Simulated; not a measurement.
# PC6H11, a composed functional: a self-consistent calculation at fixed positions

Program: an electronic-structure code (development build), plane waves with its own PAW datasets. The system is an isolated atom, molecule or cluster in a periodic box.

## Input

Lengths are in Å, energies in eV and positions fractional. Keys for the starting density, mixing and convergence are left out.

```yaml
crystal:
  lattice:
    - [17.01587, 0.0, 0.0]
    - [0.0, 17.891835, 0.0]
    - [0.0, 0.0, 15.036857]
  atoms:
    - { symbol: P, position: [0.377515684, 0.34288814, 0.424958674] }
    - { symbol: C, position: [0.45669489, 0.388233251, 0.495599075] }
    - { symbol: C, position: [0.483494046, 0.454868237, 0.446713266] }
    - { symbol: C, position: [0.502680709, 0.520039114, 0.501320639] }
    - { symbol: C, position: [0.53396499, 0.573332843, 0.549339638] }
    - { symbol: C, position: [0.560757407, 0.642677211, 0.512212389] }
    - { symbol: C, position: [0.626677476, 0.630031304, 0.451324633] }
    - { symbol: H, position: [0.338935326, 0.314551703, 0.498991164] }
    - { symbol: H, position: [0.330744602, 0.395412178, 0.410081206] }
    - { symbol: H, position: [0.508720462, 0.345968647, 0.49151055] }
    - { symbol: H, position: [0.443441094, 0.401527253, 0.55110463] }
    - { symbol: H, position: [0.475429886, 0.475698146, 0.374274162] }
    - { symbol: H, position: [0.531662321, 0.563031317, 0.625725838] }
    - { symbol: H, position: [0.50719777, 0.668411651, 0.474308022] }
    - { symbol: H, position: [0.567114776, 0.685448297, 0.555589396] }
    - { symbol: H, position: [0.669255398, 0.618563334, 0.481105901] }
    - { symbol: H, position: [0.612003911, 0.594290945, 0.394437927] }
    - { symbol: H, position: [0.622397847, 0.678530898, 0.41599723] }
kpoints:
  mp_grid: { grid: [1, 1, 1], shift: [0.0, 0.0, 0.0] }
magnetization:
  spin_polarized: false
scf:
  occupations: { method: fermi_dirac }
  lower_state_search: "off"
hamiltonian:
  pseudopotentials: { kind: paw }
  xc: { exchange: r2scan, correlation: pbesol }
basis:
  ecutwfc: 500
```

## Result

- Free energy: -2447.4275 eV per cell, -135.9682 eV per atom (its zero depends on the PAW datasets)
- Energy extrapolated to zero smearing: -2447.3482 eV per cell
- Valence electrons: 40
- k-points at the start of the run: 1
- Spin: not polarised

Electrons near each atom are the smooth valence density's integral over a sphere (radii in Å: P 1.39, C 1.06, H 0.66). The spheres may overlap, only waves up to 11 Å⁻¹ are summed, and the values aren't ionic charges.

| Atom | Electrons |
|---|---|
| P 1 | 5.28 |
| C 2 | 4.71 |
| C 3 | 4.41 |
| C 4 | 4.28 |
| C 5 | 4.76 |
| C 6 | 4.89 |
| C 7 | 5.07 |
| H 8 | 0.78 |
| H 9 | 0.90 |
| H 10 | 0.80 |
| H 11 | 1.18 |
| H 12 | 0.78 |
| H 13 | 0.77 |
| H 14 | 0.81 |
| H 15 | 1.00 |
| H 16 | 1.21 |
| H 17 | 0.88 |
| H 18 | 0.99 |

Long-wave Fourier components of the smooth valence density, as its integral over the cell times exp(-iG·r), in electrons:

| h k l | d, Å | Re | Im |
|---|---|---|---|
| 0 1 0 | 17.892 | -29.3 | 1.64 |
| 1 0 0 | 17.016 | -34.0 | 1.01 |
| 0 0 1 | 15.037 | -36.8 | -4.62 |
| 1 1 0 | 12.330 | 15.0 | -2.77 |
| 1 -1 0 | 12.330 | 36.0 | 0.69 |
| 0 1 1 | 11.511 | 24.9 | 1.24 |
| 0 1 -1 | 11.511 | 29.0 | -4.73 |
| 1 0 1 | 11.268 | 30.3 | 1.88 |
| 1 0 -1 | 11.268 | 32.4 | -4.21 |
| 1 1 1 | 9.534 | -11.6 | 3.18 |
| 1 1 -1 | 9.534 | -16.4 | 2.50 |
| 1 -1 1 | 9.534 | -34.2 | -5.00 |
| 1 -1 -1 | 9.534 | -31.9 | 3.68 |
| 0 2 0 | 8.946 | 6.70 | -2.62 |

This state isn't known to be the ground state.
